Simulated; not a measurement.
# Ru4Mn4Si4, a composed functional: a self-consistent calculation at fixed positions

Program: an electronic-structure code (development build), plane waves with its own PAW datasets. The cell is a known structure type with other elements put in, then strained and with its atoms displaced. It was generated, and needn't be a real material.

## Input

Lengths are in Å, energies in eV and positions fractional. Keys for the starting density, mixing and convergence are left out.

```yaml
crystal:
  lattice:
    - [5.805367, -0.000677, -0.001761]
    - [-0.000396, 3.400129, -6.8e-05]
    - [-0.001985, -0.000131, 6.549876]
  atoms:
    - { symbol: Ru, position: [0.110208, 0.198204, 0.447548] }
    - { symbol: Ru, position: [0.376716, 0.718277, 0.926822] }
    - { symbol: Ru, position: [0.627456, 0.225983, 0.059342] }
    - { symbol: Ru, position: [0.849249, 0.775234, 0.554532] }
    - { symbol: Mn, position: [0.053798, 0.288615, 0.833762] }
    - { symbol: Mn, position: [0.47037, 0.729796, 0.33731] }
    - { symbol: Mn, position: [0.524511, 0.224003, 0.683915] }
    - { symbol: Mn, position: [0.99797, 0.722457, 0.130252] }
    - { symbol: Si, position: [0.78039, 0.279434, 0.362145] }
    - { symbol: Si, position: [0.708384, 0.711502, 0.881419] }
    - { symbol: Si, position: [0.270893, 0.299081, 0.136405] }
    - { symbol: Si, position: [0.236916, 0.733314, 0.61792] }
kpoints:
  mp_grid: { grid: [3, 5, 3], shift: [0.5, 0.5, 0.0] }
magnetization:
  spin_polarized: false
scf:
  occupations: { method: methfessel_paxton, width: 0.0322 }
  lower_state_search: "off"
hamiltonian:
  pseudopotentials: { kind: paw }
  xc: { exchange: b88, correlation: pbe }
basis:
  ecutwfc: 420
```

## Result

- Free energy: -41747.9572 eV per cell, -3478.9964 eV per atom (its zero depends on the PAW datasets)
- Energy extrapolated to zero smearing: -41747.9570 eV per cell
- Valence electrons: 140
- k-points at the start of the run: 23
- Spin: not polarised

Electrons near each atom are the smooth valence density's integral over a sphere (radii in Å: Ru 1.40, Mn 1.40, Si 1.40). The spheres may overlap, only waves up to 11 Å⁻¹ are summed, and the values aren't ionic charges.

| Atom | Electrons |
|---|---|
| Ru 1 | 16.69 |
| Ru 2 | 16.81 |
| Ru 3 | 16.64 |
| Ru 4 | 16.44 |
| Mn 5 | 15.18 |
| Mn 6 | 15.16 |
| Mn 7 | 15.31 |
| Mn 8 | 15.22 |
| Si 9 | 5.65 |
| Si 10 | 6.06 |
| Si 11 | 5.45 |
| Si 12 | 5.40 |

Long-wave Fourier components of the smooth valence density, as its integral over the cell times exp(-iG·r), in electrons:

| h k l | d, Å | Re | Im |
|---|---|---|---|
| 0 0 1 | 6.550 | 2.75 | 3.50 |
| 1 0 0 | 5.805 | -1.54 | -2.18 |
| 1 0 -1 | 4.346 | -8.42 | -1.04 |
| 1 0 1 | 4.343 | -6.09 | -4.24 |
| 0 1 0 | 3.400 | -1.01 | 0.60 |
| 0 0 2 | 3.275 | 11.8 | 1.30 |
| 0 1 -1 | 3.018 | -24.9 | -0.17 |
| 0 1 1 | 3.018 | 9.79 | 0.08 |
| 1 -1 0 | 2.934 | -0.84 | 4.10 |
| 1 1 0 | 2.934 | -0.85 | 1.81 |
| 2 0 0 | 2.903 | 32.3 | -5.98 |
| 1 0 -2 | 2.853 | -13.1 | 6.86 |
| 1 0 2 | 2.852 | 27.0 | 0.29 |
| 1 -1 -1 | 2.678 | -21.1 | -2.11 |

This state isn't known to be the ground state.
